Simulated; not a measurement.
# LaO6Ba2Ru, revPBE +U: a self-consistent calculation at fixed positions

Program: an electronic-structure code (development build), plane waves with its own PAW datasets. The cell is strained, with displaced atoms. It was generated, and needn't be a real material.

## Input

Lengths are in Å, energies in eV and positions fractional. Keys for the starting density, mixing and convergence are left out.

```yaml
crystal:
  lattice:
    - [2.980575, 3.077711, 4.293395]
    - [2.986893, -3.03913, 4.278735]
    - [6.067257, -0.003113, -0.035531]
  atoms:
    - { symbol: La, position: [0.501179, 0.509703, 0.995552] }
    - { symbol: O, position: [0.200664, 0.749974, 0.297506] }
    - { symbol: O, position: [0.782432, 0.244562, 0.707462] }
    - { symbol: O, position: [0.785823, 0.238163, 0.263904] }
    - { symbol: O, position: [0.20905, 0.770216, 0.756209] }
    - { symbol: Ba, position: [0.763079, 0.757615, 0.234675] }
    - { symbol: Ba, position: [0.243072, 0.247483, 0.763109] }
    - { symbol: Ru, position: [0.991338, 0.003136, 0.497427] }
    - { symbol: O, position: [0.247908, 0.17704, 0.281911] }
    - { symbol: O, position: [0.755469, 0.803579, 0.714677] }
kpoints:
  mp_grid: { grid: [4, 4, 4], shift: [0.5, 0.5, 0.5] }
magnetization:
  spin_polarized: true
scf:
  occupations: { method: methfessel_paxton, width: 0.031 }
hamiltonian:
  pseudopotentials: { kind: paw }
  xc: revpbe
  hubbard:
    projectors: all-electron-ortho-atomic
    sites:
      - { species: Ru, l: d, u_eff: 3.34 }
      - { species: O, l: p, u_eff: 0.0 }
    v: [{ species: [Ru, O], l: [d, p], v: 0.93, r_cut: 2.246 }]
basis:
  ecutwfc: 420
```

## Result

- Free energy: -27472.6007 eV per cell, -2747.2601 eV per atom (its zero depends on the PAW datasets)
- Energy extrapolated to zero smearing: -27472.6007 eV per cell
- Valence electrons: 83
- k-points at the start of the run: 32
- Spin: collinear
- Total spin moment of the cell: about -3.0 μB

Electrons near each atom are the smooth valence density's integral over a sphere (radii in Å: La 1.40, O 0.95, Ba 1.40, Ru 1.40). The spheres may overlap, only waves up to 11 Å⁻¹ are summed, and the values aren't ionic charges. The spin moments are the program's own, from other spheres that don't overlap.

| Atom | Electrons | Spin moment, μB |
|---|---|---|
| La 1 | 8.40 | -0.01 |
| O 2 | 5.68 | -0.08 |
| O 3 | 5.68 | -0.09 |
| O 4 | 5.71 | -0.10 |
| O 5 | 5.66 | -0.04 |
| Ba 6 | 7.35 | -0.01 |
| Ba 7 | 7.34 | -0.01 |
| Ru 8 | 16.08 | -1.47 |
| O 9 | 5.70 | -0.16 |
| O 10 | 5.72 | -0.12 |

Long-wave Fourier components of the smooth valence density, as the integral over the cell of the density times exp(-iG·r), in electrons:

| h k l | d, Å | Re | Im |
|---|---|---|---|
| 1 0 0 | 5.003 | 12.0 | 0.89 |
| 0 0 1 | 5.000 | -10.0 | 0.07 |
| 0 1 0 | 4.969 | 11.5 | 0.46 |
| 1 1 1 | 4.918 | -9.98 | -0.92 |
| 0 1 1 | 4.310 | -18.0 | 0.37 |
| 1 0 1 | 4.304 | -18.0 | -2.01 |
| 1 1 0 | 4.303 | 18.4 | 0.51 |
| 1 0 -1 | 3.072 | -12.9 | -0.39 |
| 1 -1 0 | 3.058 | 11.8 | -0.40 |
| 0 1 -1 | 3.054 | -12.9 | 1.31 |
| 1 1 2 | 3.033 | 12.1 | 1.99 |
| 2 1 1 | 3.032 | -12.1 | -1.46 |
| 1 2 1 | 3.019 | -13.0 | 2.92 |
| 1 -1 -1 | 2.615 | -1.30 | -0.57 |

This state isn't known to be the ground state.
